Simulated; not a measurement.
# Hg2Pb4Co8, PBEsol: a self-consistent calculation at fixed positions

Program: an electronic-structure code (development build), plane waves with its own PAW datasets. The cell is a known structure type with other elements put in, then strained and with its atoms displaced. It was generated, and needn't be a real material.

## Input

Lengths are in Å, energies in eV and positions fractional. Keys for the starting density, mixing and convergence are left out.

```yaml
crystal:
  lattice:
    - [0.085901, 3.823922, -0.043962]
    - [6.725209, -1.762056, 0.211168]
    - [-0.724496, 2.035666, -11.3732]
  atoms:
    - { symbol: Hg, position: [0.02107, 0.993188, 0.996388] }
    - { symbol: Hg, position: [0.993831, 0.5112, 0.506329] }
    - { symbol: Pb, position: [0.244728, 0.100218, 0.624532] }
    - { symbol: Pb, position: [0.812122, 0.927158, 0.362266] }
    - { symbol: Pb, position: [0.354132, 0.541092, 0.85331] }
    - { symbol: Pb, position: [0.646491, 0.435514, 0.140366] }
    - { symbol: Co, position: [0.678888, 0.310727, 0.938183] }
    - { symbol: Co, position: [0.300066, 0.70723, 0.072344] }
    - { symbol: Co, position: [0.023296, 0.840329, 0.838597] }
    - { symbol: Co, position: [0.025292, 0.18569, 0.155228] }
    - { symbol: Co, position: [0.603704, 0.833526, 0.566457] }
    - { symbol: Co, position: [0.345071, 0.181574, 0.435498] }
    - { symbol: Co, position: [0.866299, 0.378869, 0.68173] }
    - { symbol: Co, position: [0.145337, 0.640887, 0.329998] }
kpoints:
  mp_grid: { grid: [5, 3, 2], shift: [0.5, 0.5, 0.0] }
magnetization:
  spin_polarized: false
scf:
  occupations: { method: fermi_dirac }
  lower_state_search: "off"
hamiltonian:
  pseudopotentials: { kind: paw }
  xc: pbesol
basis:
  ecutwfc: 420
```

## Result

- Free energy: -115078.3880 eV per cell, -8219.8849 eV per atom (its zero depends on the PAW datasets)
- Energy extrapolated to zero smearing: -115077.8459 eV per cell
- Valence electrons: 232
- k-points at the start of the run: 16
- Spin: not polarised

Electrons near each atom are the smooth valence density's integral over a sphere (radii in Å: Hg 1.40, Pb 1.40, Co 1.39). The spheres may overlap, only waves up to 11 Å⁻¹ are summed, and the values aren't ionic charges.

| Atom | Electrons |
|---|---|
| Hg 1 | 19.35 |
| Hg 2 | 18.83 |
| Pb 3 | 12.27 |
| Pb 4 | 12.20 |
| Pb 5 | 12.12 |
| Pb 6 | 12.23 |
| Co 7 | 16.42 |
| Co 8 | 16.19 |
| Co 9 | 17.06 |
| Co 10 | 16.82 |
| Co 11 | 16.36 |
| Co 12 | 16.55 |
| Co 13 | 16.56 |
| Co 14 | 16.49 |

Long-wave Fourier components of the smooth valence density, as its integral over the cell times exp(-iG·r), in electrons:

| h k l | d, Å | Re | Im |
|---|---|---|---|
| 0 0 1 | 11.323 | 1.47 | 0.87 |
| 0 1 0 | 6.734 | -4.50 | -1.43 |
| 0 1 -1 | 6.049 | 1.81 | -0.03 |
| 0 0 2 | 5.661 | 38.1 | -1.69 |
| 0 1 1 | 5.558 | 4.16 | -3.33 |
| 0 1 -2 | 4.554 | 30.6 | -3.16 |
| 0 1 2 | 4.142 | -5.43 | 2.02 |
| 0 0 3 | 3.774 | -3.33 | -1.77 |
| 1 0 0 | 3.673 | 37.4 | -10.5 |
| 1 0 1 | 3.670 | -8.00 | -2.10 |
| 1 -1 1 | 3.614 | 30.7 | -7.09 |
| 1 -1 0 | 3.558 | -8.85 | -7.85 |
| 0 1 -3 | 3.436 | 18.8 | -1.84 |
| 0 2 0 | 3.367 | -5.30 | 6.38 |

This state isn't known to be the ground state.
